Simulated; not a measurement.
# RbF3V, a composed functional: a self-consistent calculation at fixed positions

Program: an electronic-structure code (development build), plane waves with its own PAW datasets. The cell is a slab in vacuum. It was generated, and needn't be a real material.

## Input

Lengths are in Å, energies in eV and positions fractional. Keys for the starting density, mixing and convergence are left out.

```yaml
crystal:
  lattice:
    - [4.089067, 0.0, 0.0]
    - [0.004621, 4.068393, 0.0]
    - [0.0, 0.0, 16.544429]
  atoms:
    - { symbol: Rb, position: [0.975341, 0.017228, 0.181474] }
    - { symbol: F, position: [0.009058, 0.501452, 0.05888] }
    - { symbol: F, position: [0.506237, 0.991722, 0.062849] }
    - { symbol: F, position: [0.492848, 0.494552, 0.182898] }
    - { symbol: V, position: [0.485376, 0.481823, 0.060395] }
kpoints:
  mp_grid: { grid: [5, 5, 1], shift: [0.0, 0.5, 0.0] }
magnetization:
  spin_polarized: true
scf:
  occupations: { method: methfessel_paxton, width: 0.1212 }
hamiltonian:
  pseudopotentials: { kind: paw }
  xc: { exchange: r2scan, correlation: pbesol }
basis:
  ecutwfc: 500
```

## Result

- Free energy: -8644.8655 eV per cell, -1728.9731 eV per atom (its zero depends on the PAW datasets)
- Energy extrapolated to zero smearing: -8644.8655 eV per cell
- Valence electrons: 43
- k-points at the start of the run: 13
- Spin: collinear
- Total spin moment of the cell: about 3.0 μB

Electrons near each atom are the smooth valence density's integral over a sphere (radii in Å: Rb 1.40, F 0.96, V 1.40). The spheres may overlap, only waves up to 11 Å⁻¹ are summed, and the values aren't ionic charges. The spin moments are the program's own, from other spheres that don't overlap.

| Atom | Electrons | Spin moment, μB |
|---|---|---|
| Rb 1 | 7.49 | 0.00 |
| F 2 | 6.79 | 0.03 |
| F 3 | 6.80 | 0.03 |
| F 4 | 6.76 | 0.01 |
| V 5 | 12.34 | 2.16 |

Long-wave Fourier components of the smooth valence density, as its integral over the cell times exp(-iG·r), in electrons:

| h k l | d, Å | Re | Im |
|---|---|---|---|
| 0 0 1 | 16.544 | 31.3 | -24.2 |
| 0 0 2 | 8.272 | 8.90 | -29.0 |
| 0 0 3 | 5.515 | -2.97 | -18.3 |
| 0 0 4 | 4.136 | -0.52 | -10.5 |
| 1 0 0 | 4.089 | -10.5 | -0.41 |
| 0 1 0 | 4.068 | -10.4 | -1.56 |
| 1 0 1 | 3.970 | -8.99 | 3.82 |
| 1 0 -1 | 3.970 | -9.28 | -5.18 |
| 0 1 1 | 3.951 | -10.2 | 3.17 |
| 0 1 -1 | 3.951 | -8.20 | -5.18 |
| 1 0 2 | 3.666 | -6.04 | 6.30 |
| 1 0 -2 | 3.666 | -5.51 | -8.37 |
| 0 1 2 | 3.651 | -7.25 | 6.86 |
| 0 1 -2 | 3.651 | -5.12 | -6.85 |

This state isn't known to be the ground state.
